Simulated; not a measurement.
# PClBa2, a composed functional: a self-consistent calculation at fixed positions

Program: an electronic-structure code (development build), plane waves with its own PAW datasets. The cell is strained, with displaced atoms. It was generated, and needn't be a real material.

## Input

Lengths are in Å, energies in eV and positions fractional. Keys for the starting density, mixing and convergence are left out.

```yaml
crystal:
  lattice:
    - [2.233789, 3.975812, -0.004015]
    - [-2.335805, 4.03471, 0.057385]
    - [-2.402167, 1.414902, 7.597358]
  atoms:
    - { symbol: P, position: [0.386056, 0.076412, 0.480842] }
    - { symbol: Cl, position: [0.037681, 0.917978, 0.991817] }
    - { symbol: Ba, position: [0.211096, 0.58371, 0.738156] }
    - { symbol: Ba, position: [0.710425, 0.570318, 0.2405] }
kpoints:
  mp_grid: { grid: [5, 5, 3], shift: [0.5, 0.5, 0.5] }
magnetization:
  spin_polarized: false
scf:
  occupations: { method: methfessel_paxton, width: 0.0787 }
  lower_state_search: "off"
hamiltonian:
  pseudopotentials: { kind: paw }
  xc: { exchange: { rpbe: 0.63, b88: 0.37 }, correlation: pbe }
basis:
  ecutwfc: 420
```

## Result

- Free energy: -13776.9747 eV per cell, -3444.2437 eV per atom (its zero depends on the PAW datasets)
- Energy extrapolated to zero smearing: -13776.9747 eV per cell
- Valence electrons: 32
- k-points at the start of the run: 38
- Spin: not polarised

Electrons near each atom are the smooth valence density's integral over a sphere (radii in Å: P 1.39, Cl 1.28, Ba 1.40). The spheres may overlap, only waves up to 11 Å⁻¹ are summed, and the values aren't ionic charges.

| Atom | Electrons |
|---|---|
| P 1 | 4.39 |
| Cl 2 | 6.30 |
| Ba 3 | 7.40 |
| Ba 4 | 7.41 |

Long-wave Fourier components of the smooth valence density, as its integral over the cell times exp(-iG·r), in electrons:

| h k l | d, Å | Re | Im |
|---|---|---|---|
| 0 0 1 | 7.555 | 1.52 | -0.25 |
| 0 1 1 | 3.970 | 0.90 | 3.85 |
| 1 1 0 | 3.934 | 2.10 | 0.49 |
| 1 0 0 | 3.857 | 2.36 | -3.10 |
| 1 1 1 | 3.791 | -2.59 | 4.18 |
| 0 0 2 | 3.778 | -2.36 | -0.17 |
| 0 1 0 | 3.747 | -2.07 | 5.53 |
| 1 0 -1 | 3.728 | -2.76 | -1.49 |
| 0 1 2 | 3.321 | 13.2 | -0.93 |
| 1 1 -1 | 3.251 | 13.6 | -1.15 |
| 1 0 1 | 3.202 | 12.6 | 3.24 |
| 1 1 2 | 3.020 | 1.45 | 0.56 |
| 1 0 -2 | 2.992 | 1.83 | -2.02 |
| 0 1 -1 | 2.961 | 1.93 | 2.44 |

This state isn't known to be the ground state.
